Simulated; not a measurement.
# AsTe4SnH2, r2SCAN: a self-consistent calculation at fixed positions

Program: an electronic-structure code (development build), plane waves with its own PAW datasets. The cell is a known structure type with other elements put in, then strained and with its atoms displaced. It was generated, and needn't be a real material.

## Input

Lengths are in Å, energies in eV and positions fractional. Keys for the starting density, mixing and convergence are left out.

```yaml
crystal:
  lattice:
    - [-3.984118, 4.01732, 3.333278]
    - [3.962745, -3.900822, 3.168913]
    - [3.947335, 3.864038, -3.194393]
  atoms:
    - { symbol: As, position: [0.000413, 0.996518, 0.002614] }
    - { symbol: Te, position: [0.436738, 0.420855, 0.343944] }
    - { symbol: Te, position: [0.577554, 0.910614, 0.015152] }
    - { symbol: Te, position: [0.090583, 0.089907, 0.656283] }
    - { symbol: Te, position: [0.926532, 0.569742, 0.000222] }
    - { symbol: Sn, position: [0.503124, 0.498113, 0.994302] }
    - { symbol: H, position: [0.997705, 0.500403, 0.498624] }
    - { symbol: H, position: [0.505957, 0.002061, 0.517469] }
kpoints:
  mp_grid: { grid: [4, 4, 3], shift: [0.0, 0.0, 0.0] }
magnetization:
  spin_polarized: false
scf:
  occupations: { method: cold, width: 0.0479 }
  lower_state_search: "off"
hamiltonian:
  pseudopotentials: { kind: paw }
  xc: r2scan
basis:
  ecutwfc: 500
```

## Result

- Free energy: -38906.4458 eV per cell, -4863.3057 eV per atom (its zero depends on the PAW datasets)
- Energy extrapolated to zero smearing: -38906.4455 eV per cell
- Valence electrons: 95
- k-points at the start of the run: 26
- Spin: not polarised

Electrons near each atom are the smooth valence density's integral over a sphere (radii in Å: As 1.40, Te 1.40, Sn 1.40, H 0.66). The spheres may overlap, only waves up to 11 Å⁻¹ are summed, and the values aren't ionic charges.

| Atom | Electrons |
|---|---|
| As 1 | 14.23 |
| Te 2 | 14.20 |
| Te 3 | 14.26 |
| Te 4 | 14.22 |
| Te 5 | 14.17 |
| Sn 6 | 12.86 |
| H 7 | 0.46 |
| H 8 | 0.46 |

Long-wave Fourier components of the smooth valence density, as its integral over the cell times exp(-iG·r), in electrons:

| h k l | d, Å | Re | Im |
|---|---|---|---|
| 1 -1 0 | 5.607 | 34.3 | -0.94 |
| 0 0 1 | 5.556 | 34.3 | -0.98 |
| 1 0 0 | 5.103 | 0.63 | 0.06 |
| 1 0 -1 | 5.037 | 0.09 | -0.74 |
| 0 1 0 | 5.006 | 0.33 | -0.58 |
| 0 1 -1 | 4.928 | -0.29 | 2.73 |
| 1 -1 -1 | 3.955 | -2.19 | 0.29 |
| 1 -1 1 | 3.939 | -2.12 | 1.63 |
| 1 1 -1 | 3.249 | -19.6 | 0.48 |
| 2 -1 0 | 3.154 | -1.01 | -27.5 |
| 2 -1 -1 | 3.143 | -0.28 | -28.7 |
| 1 0 1 | 3.128 | 4.07 | 28.5 |
| 0 1 1 | 3.110 | 2.41 | 27.6 |
| 1 -2 0 | 3.086 | 4.63 | 29.4 |

This state isn't known to be the ground state.
